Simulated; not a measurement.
# Ca2Hg4F8, r2SCAN: a self-consistent calculation at fixed positions

Program: an electronic-structure code (development build), plane waves with its own PAW datasets. The cell is a known structure type with other elements put in, at an estimated volume. It was generated, and needn't be a real material.

## Input

Lengths are in Å, energies in eV and positions fractional. Keys for the starting density, mixing and convergence are left out.

```yaml
crystal:
  lattice:
    - [0.0, 6.549074, 0.0]
    - [6.549074, 0.0, 0.0]
    - [3.274537, 3.274537, -5.493114]
  atoms:
    - { symbol: Ca, position: [0.375, 0.125, 0.75] }
    - { symbol: Ca, position: [0.625, 0.875, 0.25] }
    - { symbol: Hg, position: [0.5, 0.5, 0.0] }
    - { symbol: Hg, position: [0.0, 0.5, 0.5] }
    - { symbol: Hg, position: [0.0, 0.5, 0.0] }
    - { symbol: Hg, position: [0.0, 0.0, 0.5] }
    - { symbol: F, position: [0.3714, 0.4786, 0.35] }
    - { symbol: F, position: [0.9786, 0.2786, 0.85] }
    - { symbol: F, position: [0.7786, 0.1714, 0.35] }
    - { symbol: F, position: [0.6714, 0.8714, 0.85] }
    - { symbol: F, position: [0.6286, 0.5214, 0.65] }
    - { symbol: F, position: [0.0214, 0.7214, 0.15] }
    - { symbol: F, position: [0.2214, 0.8286, 0.65] }
    - { symbol: F, position: [0.3286, 0.1286, 0.15] }
kpoints:
  mp_grid: { grid: [3, 3, 4], shift: [0.5, 0.5, 0.5] }
magnetization:
  spin_polarized: false
scf:
  occupations: { method: fermi_dirac }
  lower_state_search: "off"
hamiltonian:
  pseudopotentials: { kind: paw }
  xc: r2scan
basis:
  ecutwfc: 500
```

## Result

- Free energy: -65435.2747 eV per cell, -4673.9482 eV per atom (its zero depends on the PAW datasets)
- Energy extrapolated to zero smearing: -65435.2195 eV per cell
- Valence electrons: 156
- k-points at the start of the run: 18
- Spin: not polarised

Electrons near each atom are the smooth valence density's integral over a sphere (radii in Å: Ca 1.40, Hg 1.40, F 0.96). The spheres may overlap, only waves up to 11 Å⁻¹ are summed, and the values aren't ionic charges.

| Atom | Electrons |
|---|---|
| Ca 1 | 8.14 |
| Ca 2 | 8.14 |
| Hg 3 | 18.62 |
| Hg 4 | 18.62 |
| Hg 5 | 18.62 |
| Hg 6 | 18.62 |
| F 7 | 6.73 |
| F 8 | 6.73 |
| F 9 | 6.73 |
| F 10 | 6.73 |
| F 11 | 6.73 |
| F 12 | 6.73 |
| F 13 | 6.73 |
| F 14 | 6.73 |

Long-wave Fourier components of the smooth valence density, as its integral over the cell times exp(-iG·r), in electrons:

| h k l | d, Å | Re | Im |
|---|---|---|---|
| 0 1 0 | 5.625 | -23.4 | 0.00 |
| 0 1 1 | 5.625 | -23.4 | 0.00 |
| 1 0 0 | 5.625 | 23.4 | 0.00 |
| 1 0 1 | 5.625 | -23.4 | 0.00 |
| 1 1 0 | 3.541 | -6.16 | 0.00 |
| 1 1 2 | 3.541 | 6.17 | 0.00 |
| 1 -1 1 | 3.541 | 6.17 | 0.00 |
| 1 -1 -1 | 3.541 | -6.16 | 0.00 |
| 0 2 1 | 3.275 | -15.3 | 0.00 |
| 2 0 1 | 3.275 | 15.3 | 0.00 |
| 0 1 2 | 3.196 | -20.7 | 0.00 |
| 0 1 -1 | 3.196 | -20.7 | 0.00 |
| 1 0 2 | 3.196 | 20.7 | 0.00 |
| 1 0 -1 | 3.196 | -20.7 | 0.00 |

This state isn't known to be the ground state.
